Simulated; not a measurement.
# Hg8Se8, r2SCAN: a self-consistent calculation at fixed positions

Program: an electronic-structure code (development build), plane waves with its own PAW datasets. The cell is a slab in vacuum. It was generated, and needn't be a real material.

## Input

Lengths are in Å, energies in eV and positions fractional. Keys for the starting density, mixing and convergence are left out.

```yaml
crystal:
  lattice:
    - [4.282288, 0.0, 0.0]
    - [2.121065, -3.644977, 0.0]
    - [0.0, 0.0, 38.899519]
  atoms:
    - { symbol: Hg, position: [0.119801, 0.111253, 0.032695] }
    - { symbol: Hg, position: [0.436384, 0.452523, 0.121782] }
    - { symbol: Hg, position: [0.762845, 0.794892, 0.212263] }
    - { symbol: Hg, position: [0.107531, 0.134024, 0.298644] }
    - { symbol: Hg, position: [0.429629, 0.4542, 0.388806] }
    - { symbol: Hg, position: [0.727948, 0.800469, 0.478638] }
    - { symbol: Hg, position: [0.082148, 0.137034, 0.565165] }
    - { symbol: Hg, position: [0.402565, 0.468095, 0.654937] }
    - { symbol: Se, position: [0.453961, 0.463319, 0.055397] }
    - { symbol: Se, position: [0.785731, 0.799691, 0.144208] }
    - { symbol: Se, position: [0.11523, 0.124481, 0.232847] }
    - { symbol: Se, position: [0.419068, 0.453891, 0.320927] }
    - { symbol: Se, position: [0.758784, 0.80131, 0.410888] }
    - { symbol: Se, position: [0.088469, 0.111224, 0.49961] }
    - { symbol: Se, position: [0.409391, 0.488299, 0.588858] }
    - { symbol: Se, position: [0.73967, 0.809185, 0.677166] }
kpoints:
  mp_grid: { grid: [5, 5, 1], shift: [0.0, 0.0, 0.0] }
magnetization:
  spin_polarized: false
scf:
  occupations: { method: methfessel_paxton, width: 0.193 }
  lower_state_search: "off"
hamiltonian:
  pseudopotentials: { kind: paw }
  xc: r2scan
basis:
  ecutwfc: 500
```

## Result

- Free energy: -154449.3388 eV per cell, -9653.0837 eV per atom (its zero depends on the PAW datasets)
- Energy extrapolated to zero smearing: -154449.3334 eV per cell
- Valence electrons: 288
- k-points at the start of the run: 13
- Spin: not polarised

Electrons near each atom are the smooth valence density's integral over a sphere (radii in Å: Hg 1.40, Se 1.40). The spheres may overlap, only waves up to 11 Å⁻¹ are summed, and the values aren't ionic charges.

| Atom | Electrons |
|---|---|
| Hg 1 | 18.61 |
| Hg 2 | 18.70 |
| Hg 3 | 18.70 |
| Hg 4 | 18.71 |
| Hg 5 | 18.68 |
| Hg 6 | 18.69 |
| Hg 7 | 18.69 |
| Hg 8 | 18.69 |
| Se 9 | 15.14 |
| Se 10 | 15.16 |
| Se 11 | 15.21 |
| Se 12 | 15.17 |
| Se 13 | 15.16 |
| Se 14 | 15.20 |
| Se 15 | 15.15 |
| Se 16 | 15.01 |

Long-wave Fourier components of the smooth valence density, as its integral over the cell times exp(-iG·r), in electrons:

| h k l | d, Å | Re | Im |
|---|---|---|---|
| 0 0 1 | 38.900 | -62.3 | -81.3 |
| 0 0 2 | 19.450 | 16.7 | -62.4 |
| 0 0 3 | 12.966 | 16.9 | -5.83 |
| 0 0 4 | 9.725 | -12.8 | -9.30 |
| 0 0 5 | 7.780 | -5.12 | -32.4 |
| 0 0 6 | 6.483 | 14.9 | -15.3 |
| 0 0 7 | 5.557 | -2.24 | 2.39 |
| 0 0 8 | 4.862 | -10.8 | -25.5 |
| 0 0 9 | 4.322 | 13.7 | -33.5 |
| 0 0 10 | 3.890 | 20.7 | -6.85 |
| 1 0 0 | 3.701 | -15.2 | -11.6 |
| 1 0 1 | 3.685 | -0.08 | -8.85 |
| 1 0 -1 | 3.685 | -1.78 | 1.33 |
| 1 1 0 | 3.683 | 9.21 | 6.98 |

This state isn't known to be the ground state.
